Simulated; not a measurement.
# Pt3BPr, a composed functional: a self-consistent calculation at fixed positions

Program: an electronic-structure code (development build), plane waves with its own PAW datasets. The cell matches entry 1511302 of the Crystallography Open Database, at 1.023 times its volume per atom.

## Input

Lengths are in Å, energies in eV and positions fractional. Keys for the starting density, mixing and convergence are left out.

```yaml
crystal:
  lattice:
    - [4.025637, 0.0, 0.0]
    - [0.0, 4.025637, 0.0]
    - [0.0, 0.0, 5.099812]
  atoms:
    - { symbol: Pt, position: [0.0, 0.5, 0.5], spin: 0.0 }
    - { symbol: Pt, position: [0.5, 0.0, 0.5], spin: 0.0 }
    - { symbol: B, position: [0.5, 0.5, 0.665], spin: 0.0 }
    - { symbol: Pr, position: [0.0, 0.0, 0.0], spin: 2.0 }
    - { symbol: Pt, position: [0.5, 0.5, 0.1076], spin: 0.0 }
kpoints:
  mp_grid: { grid: [5, 5, 4], shift: [0, 0, 0] }
magnetization:
  spin_polarized: true
scf:
  occupations: { method: fermi_dirac }
hamiltonian:
  pseudopotentials: { kind: paw }
  xc: { preset: r2scan0, exx: 0.158 }
basis:
  ecutwfc: 500
```

## Result

- Free energy: -44713.0154 eV per cell, -8942.6031 eV per atom (its zero depends on the PAW datasets)
- Energy extrapolated to zero smearing: -44713.0089 eV per cell
- Valence electrons: 70
- k-points at the start of the run: 18
- Spin: collinear
- Total spin moment of the cell: about 2.1 μB

Electrons near each atom are the smooth valence density's integral over a sphere (radii in Å: Pt 1.40, B 1.15, Pr 1.40). The spheres may overlap, only waves up to 11 Å⁻¹ are summed, and the values aren't ionic charges. The spin moments are the program's own, from other spheres that don't overlap.

| Atom | Electrons | Spin moment, μB |
|---|---|---|
| Pt 1 | 17.21 | -0.01 |
| Pt 2 | 17.21 | -0.01 |
| B 3 | 3.00 | 0.00 |
| Pr 4 | 10.42 | 2.02 |
| Pt 5 | 17.26 | -0.02 |

Long-wave Fourier components of the smooth valence density, as its integral over the cell times exp(-iG·r), in electrons:

| h k l | d, Å | Re | Im |
|---|---|---|---|
| 0 0 1 | 5.100 | -10.1 | -7.40 |
| 0 1 0 | 4.026 | -7.59 | 0.00 |
| 1 0 0 | 4.026 | -7.58 | 0.00 |
| 0 1 1 | 3.160 | -2.33 | 5.84 |
| 0 1 -1 | 3.160 | -2.33 | -5.84 |
| 1 0 1 | 3.160 | -2.33 | 5.84 |
| 1 0 -1 | 3.160 | -2.33 | -5.84 |
| 1 1 0 | 2.847 | -3.95 | 0.00 |
| 1 -1 0 | 2.847 | -3.95 | 0.00 |
| 0 0 2 | 2.550 | 24.1 | -9.83 |
| 1 1 1 | 2.486 | 28.3 | -4.75 |
| 1 1 -1 | 2.486 | 28.3 | 4.75 |
| 1 -1 1 | 2.486 | 28.3 | -4.75 |
| 1 -1 -1 | 2.486 | 28.3 | 4.75 |

This state isn't known to be the ground state. A hybrid can settle in a wrong state on a partly filled d or f shell, so these values are doubtful.
